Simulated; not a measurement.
# K3Zn2As4, a composed functional: a self-consistent calculation at fixed positions

Program: an electronic-structure code (development build), plane waves with its own PAW datasets. The cell is a known structure type with other elements put in, at an estimated volume, with no exact symmetry. It was generated, and needn't be a real material.

## Input

Lengths are in Å, energies in eV and positions fractional. Keys for the starting density, mixing and convergence are left out.

```yaml
crystal:
  lattice:
    - [0.01993867, 4.58587501, -0.01152742]
    - [8.60945513, -2.25543811, 0.0184219]
    - [2.88442233, 0.02962179, -6.81367271]
  atoms:
    - { symbol: K, position: [0.149545, 0.280712, 0.418443] }
    - { symbol: K, position: [0.860033, 0.717767, 0.571266] }
    - { symbol: K, position: [0.01313, 0.994118, 0.00432] }
    - { symbol: Zn, position: [0.331622, 0.656173, 0.961119] }
    - { symbol: Zn, position: [0.669719, 0.328261, 0.040436] }
    - { symbol: As, position: [0.219334, 0.420077, 0.833833] }
    - { symbol: As, position: [0.815978, 0.588069, 0.149106] }
    - { symbol: As, position: [0.501398, 0.971578, 0.676255] }
    - { symbol: As, position: [0.505536, 0.019033, 0.320324] }
kpoints:
  mp_grid: { grid: [4, 3, 3], shift: [0.0, 0.0, 0.0] }
magnetization:
  spin_polarized: false
scf:
  occupations: { method: fermi_dirac }
  lower_state_search: "off"
hamiltonian:
  pseudopotentials: { kind: paw }
  xc: { exchange: { pbe: 0.18, rpbe: 0.82 }, correlation: lda }
basis:
  ecutwfc: 420
```

## Result

- Free energy: -30994.0121 eV per cell, -3443.7791 eV per atom (its zero depends on the PAW datasets)
- Energy extrapolated to zero smearing: -30993.8811 eV per cell
- Valence electrons: 111
- k-points at the start of the run: 19
- Spin: not polarised

Electrons near each atom are the smooth valence density's integral over a sphere (radii in Å: K 1.40, Zn 1.40, As 1.40). The spheres may overlap, only waves up to 11 Å⁻¹ are summed, and the values aren't ionic charges.

| Atom | Electrons |
|---|---|
| K 1 | 7.84 |
| K 2 | 7.85 |
| K 3 | 7.88 |
| Zn 4 | 11.16 |
| Zn 5 | 11.09 |
| As 6 | 13.96 |
| As 7 | 13.99 |
| As 8 | 13.94 |
| As 9 | 13.97 |

Long-wave Fourier components of the smooth valence density, as its integral over the cell times exp(-iG·r), in electrons:

| h k l | d, Å | Re | Im |
|---|---|---|---|
| 0 1 0 | 7.942 | -3.26 | 1.16 |
| 0 0 1 | 6.818 | 18.4 | -0.08 |
| 0 1 1 | 6.591 | -29.1 | -1.44 |
| 1 0 0 | 4.413 | -12.3 | -1.02 |
| 1 -1 0 | 4.399 | -13.6 | 0.21 |
| 0 1 -1 | 4.397 | -20.3 | 1.49 |
| 0 2 1 | 4.217 | -13.1 | -0.78 |
| 0 2 0 | 3.971 | 19.7 | 0.19 |
| 1 0 1 | 3.911 | 23.1 | -2.07 |
| 1 -1 -1 | 3.882 | 24.3 | -3.41 |
| 0 1 2 | 3.696 | 5.10 | 0.77 |
| 1 -1 1 | 3.534 | -18.2 | 0.12 |
| 1 0 -1 | 3.528 | -13.3 | 1.80 |
| 1 1 1 | 3.484 | 21.1 | 2.35 |

This state isn't known to be the ground state.
